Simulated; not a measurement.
# Si4Dy2, PBE +U: a self-consistent calculation at fixed positions

Program: an electronic-structure code (development build), plane waves with its own PAW datasets. The cell matches entry 1529989 of the Crystallography Open Database, at 0.999 times its volume per atom.

## Input

Lengths are in Å, energies in eV and positions fractional. Keys for the starting density, mixing and convergence are left out.

```yaml
crystal:
  lattice:
    - [3.82830886, 0.0, 0.0]
    - [-1.91415443, 3.31541543, 0.0]
    - [0.0, 0.0, 8.21637045]
  atoms:
    - { symbol: Si, position: [0.3333, 0.6667, 0.25] }
    - { symbol: Si, position: [0.3333, 0.6667, 0.75] }
    - { symbol: Si, position: [0.6666, 0.3333, 0.25] }
    - { symbol: Si, position: [0.6666, 0.3333, 0.75] }
    - { symbol: Dy, position: [0.0, 0.0, 0.0], spin: 5.0 }
    - { symbol: Dy, position: [0.0, 0.0, 0.5], spin: -5.0 }
kpoints:
  mp_grid: { grid: [5, 5, 3], shift: [0.0, 0.0, 0.0] }
magnetization:
  spin_polarized: true
scf:
  occupations: { method: gaussian, width: 0.0231 }
hamiltonian:
  pseudopotentials: { kind: paw }
  xc: pbe
  hubbard:
    projectors: all-electron-ortho-atomic
    sites: [{ species: Dy, l: f, u_eff: 2.54 }]
basis:
  ecutwfc: 420
```

## Result

- Free energy: -23755.7778 eV per cell, -3959.2963 eV per atom (its zero depends on the PAW datasets)
- Energy extrapolated to zero smearing: -23755.7777 eV per cell
- Valence electrons: 56
- k-points at the start of the run: 38 (the crystal's symmetry wasn't imposed)
- Spin: collinear
- Total spin moment of the cell: about 0.0 μB

Electrons near each atom are the smooth valence density's integral over a sphere (radii in Å: Si 1.40, Dy 1.40). The spheres may overlap, only waves up to 11 Å⁻¹ are summed, and the values aren't ionic charges. The spin moments are the program's own, from other spheres that don't overlap.

| Atom | Electrons | Spin moment, μB |
|---|---|---|
| Si 1 | 3.96 | 0.00 |
| Si 2 | 3.96 | 0.00 |
| Si 3 | 3.96 | 0.00 |
| Si 4 | 3.96 | 0.00 |
| Dy 5 | 17.93 | 4.83 |
| Dy 6 | 17.93 | -4.83 |

Long-wave Fourier components of the smooth valence density, as the integral over the cell of the density times exp(-iG·r), in electrons:

| h k l | d, Å | Re | Im |
|---|---|---|---|
| 0 0 2 | 4.108 | 22.1 | 0.00 |
| 0 1 0 | 3.315 | 24.0 | 0.00 |
| 1 0 0 | 3.315 | 24.0 | 0.00 |
| 1 -1 0 | 3.315 | 24.0 | 0.00 |
| 0 1 2 | 2.580 | 23.5 | 0.00 |
| 0 1 -2 | 2.580 | 23.5 | 0.00 |
| 1 0 2 | 2.580 | 23.5 | 0.00 |
| 1 0 -2 | 2.580 | 23.5 | 0.00 |
| 1 -1 2 | 2.580 | 23.5 | 0.00 |
| 1 -1 -2 | 2.580 | 23.5 | 0.00 |
| 0 0 4 | 2.054 | 17.9 | 0.00 |
| 1 1 0 | 1.914 | 16.0 | 0.00 |
| 1 -2 0 | 1.914 | 16.0 | 0.00 |
| 2 -1 0 | 1.914 | 16.0 | 0.00 |

This state isn't known to be the ground state. An open f shell has many self-consistent states, and a run often ends in a higher one.
